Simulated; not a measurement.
# SF2, r2SCAN: a self-consistent calculation at fixed positions

Program: an electronic-structure code (development build), plane waves with its own PAW datasets. The system is an isolated atom, molecule or cluster in a periodic box.

## Input

Lengths are in Å, energies in eV and positions fractional. Keys for the starting density, mixing and convergence are left out.

```yaml
crystal:
  lattice:
    - [10.131859, 0.0, 0.0]
    - [0.0, 10.989037, 0.0]
    - [0.0, 0.0, 10.687755]
  atoms:
    - { symbol: S, position: [0.455574933, 0.579961308, 0.431879358] }
    - { symbol: F, position: [0.544425067, 0.578450564, 0.568120642] }
    - { symbol: F, position: [0.460182409, 0.420038692, 0.436895548] }
kpoints:
  mp_grid: { grid: [1, 1, 1], shift: [0.0, 0.0, 0.0] }
magnetization:
  spin_polarized: false
scf:
  occupations: { method: fermi_dirac }
  lower_state_search: "off"
hamiltonian:
  pseudopotentials: { kind: paw }
  xc: r2scan
basis:
  ecutwfc: 500
```

## Result

- Free energy: -2522.0197 eV per cell, -840.6732 eV per atom (its zero depends on the PAW datasets)
- Energy extrapolated to zero smearing: -2522.0197 eV per cell
- Valence electrons: 20
- k-points at the start of the run: 1
- Spin: not polarised

Electrons near each atom are the smooth valence density's integral over a sphere (radii in Å: S 1.32, F 0.96). The spheres may overlap, only waves up to 11 Å⁻¹ are summed, and the values aren't ionic charges.

| Atom | Electrons |
|---|---|
| S 1 | 5.53 |
| F 2 | 6.68 |
| F 3 | 6.65 |

Long-wave Fourier components of the smooth valence density, as its integral over the cell times exp(-iG·r), in electrons:

| h k l | d, Å | Re | Im |
|---|---|---|---|
| 0 1 0 | 10.989 | -17.0 | 2.50 |
| 0 0 1 | 10.688 | -17.6 | -2.01 |
| 1 0 0 | 10.132 | -18.5 | -1.25 |
| 0 1 1 | 7.662 | 13.4 | -0.45 |
| 0 1 -1 | 7.662 | 16.6 | -3.71 |
| 1 1 0 | 7.449 | 14.6 | -1.17 |
| 1 -1 0 | 7.449 | 16.7 | 3.19 |
| 1 0 1 | 7.353 | 14.4 | 2.91 |
| 1 0 -1 | 7.353 | 18.2 | -0.69 |
| 1 1 1 | 6.111 | -9.69 | -0.84 |
| 1 1 -1 | 6.111 | -16.1 | 2.65 |
| 1 -1 1 | 6.111 | -14.7 | -3.89 |
| 1 -1 -1 | 6.111 | -14.9 | -1.51 |
| 0 2 0 | 5.495 | 9.47 | -3.68 |

This state isn't known to be the ground state.
